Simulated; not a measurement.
# F11NaZr2Ag, PBE: a self-consistent calculation at fixed positions

Program: an electronic-structure code (development build), plane waves with its own PAW datasets. The cell is a slab in vacuum. It was generated, and needn't be a real material.

## Input

Lengths are in Å, energies in eV and positions fractional. Keys for the starting density, mixing and convergence are left out.

```yaml
crystal:
  lattice:
    - [7.999523, 0.0, 0.0]
    - [-3.997307, 8.143156, 0.0]
    - [0.0, 0.0, 17.13282133]
  atoms:
    - { symbol: F, position: [0.678952, 0.346279, 0.44197947] }
    - { symbol: F, position: [0.470629, 0.824927, 0.43150498] }
    - { symbol: F, position: [0.596912, 0.589024, 0.49667689] }
    - { symbol: F, position: [0.048183, 0.081606, 0.57242018] }
    - { symbol: Na, position: [0.063823, 0.069114, 0.42757982] }
    - { symbol: F, position: [0.081338, 0.591292, 0.43531388] }
    - { symbol: F, position: [0.878012, 0.574968, 0.55243275] }
    - { symbol: F, position: [0.764335, 0.095292, 0.52475144] }
    - { symbol: Zr, position: [0.808675, 0.582878, 0.43699732] }
    - { symbol: Zr, position: [0.354259, 0.586286, 0.43302552] }
    - { symbol: F, position: [0.931363, 0.818309, 0.4397844] }
    - { symbol: F, position: [0.216885, 0.34952, 0.43410333] }
    - { symbol: F, position: [0.29151, 0.595561, 0.54785675] }
    - { symbol: F, position: [0.329407, 0.067414, 0.52380352] }
    - { symbol: Ag, position: [0.591318, 0.078914, 0.43500676] }
kpoints:
  mp_grid: { grid: [3, 3, 1], shift: [0.0, 0.5, 0.0] }
magnetization:
  spin_polarized: false
scf:
  occupations: { method: fermi_dirac }
hamiltonian:
  pseudopotentials: { kind: paw }
  xc: pbe
basis:
  ecutwfc: 420
efield:
  axis: 3
  dipole_correction: true
```

## Result

- Free energy: -26338.6282 eV per cell, -1755.9085 eV per atom (its zero depends on the PAW datasets)
- Energy extrapolated to zero smearing: -26338.4569 eV per cell
- Valence electrons: 129
- k-points at the start of the run: 5
- Spin: not polarised

Electrons near each atom are the smooth valence density's integral over a sphere (radii in Å: F 0.96, Na 1.40, Zr 1.40, Ag 1.40). The spheres may overlap, only waves up to 11 Å⁻¹ are summed, and the values aren't ionic charges.

| Atom | Electrons |
|---|---|
| F 1 | 6.74 |
| F 2 | 6.76 |
| F 3 | 6.71 |
| F 4 | 6.38 |
| Na 5 | 8.31 |
| F 6 | 6.71 |
| F 7 | 6.59 |
| F 8 | 6.56 |
| Zr 9 | 10.49 |
| Zr 10 | 10.27 |
| F 11 | 6.75 |
| F 12 | 6.72 |
| F 13 | 6.59 |
| F 14 | 6.48 |
| Ag 15 | 17.99 |

Long-wave Fourier components of the smooth valence density, as the integral over the cell of the density times exp(-iG·r), in electrons:

| h k l | d, Å | Re | Im |
|---|---|---|---|
| 0 0 1 | 17.133 | -119 | -24.0 |
| 0 0 2 | 8.566 | 91.1 | 41.5 |
| 0 1 0 | 8.143 | -1.76 | 3.78 |
| 0 1 1 | 7.355 | 3.45 | -2.21 |
| 0 1 -1 | 7.355 | 0.11 | -4.75 |
| 1 0 0 | 7.181 | -4.19 | 6.19 |
| 1 -1 0 | 7.179 | -5.99 | 1.47 |
| 1 0 1 | 6.623 | 7.04 | -0.25 |
| 1 0 -1 | 6.623 | 1.69 | -12.0 |
| 1 -1 1 | 6.621 | 6.46 | 3.89 |
| 1 -1 -1 | 6.621 | 4.67 | -5.81 |
| 0 1 2 | 5.902 | -4.67 | 0.71 |
| 0 1 -2 | 5.902 | 0.81 | 4.72 |
| 0 0 3 | 5.711 | -53.2 | -48.7 |

This state isn't known to be the ground state.
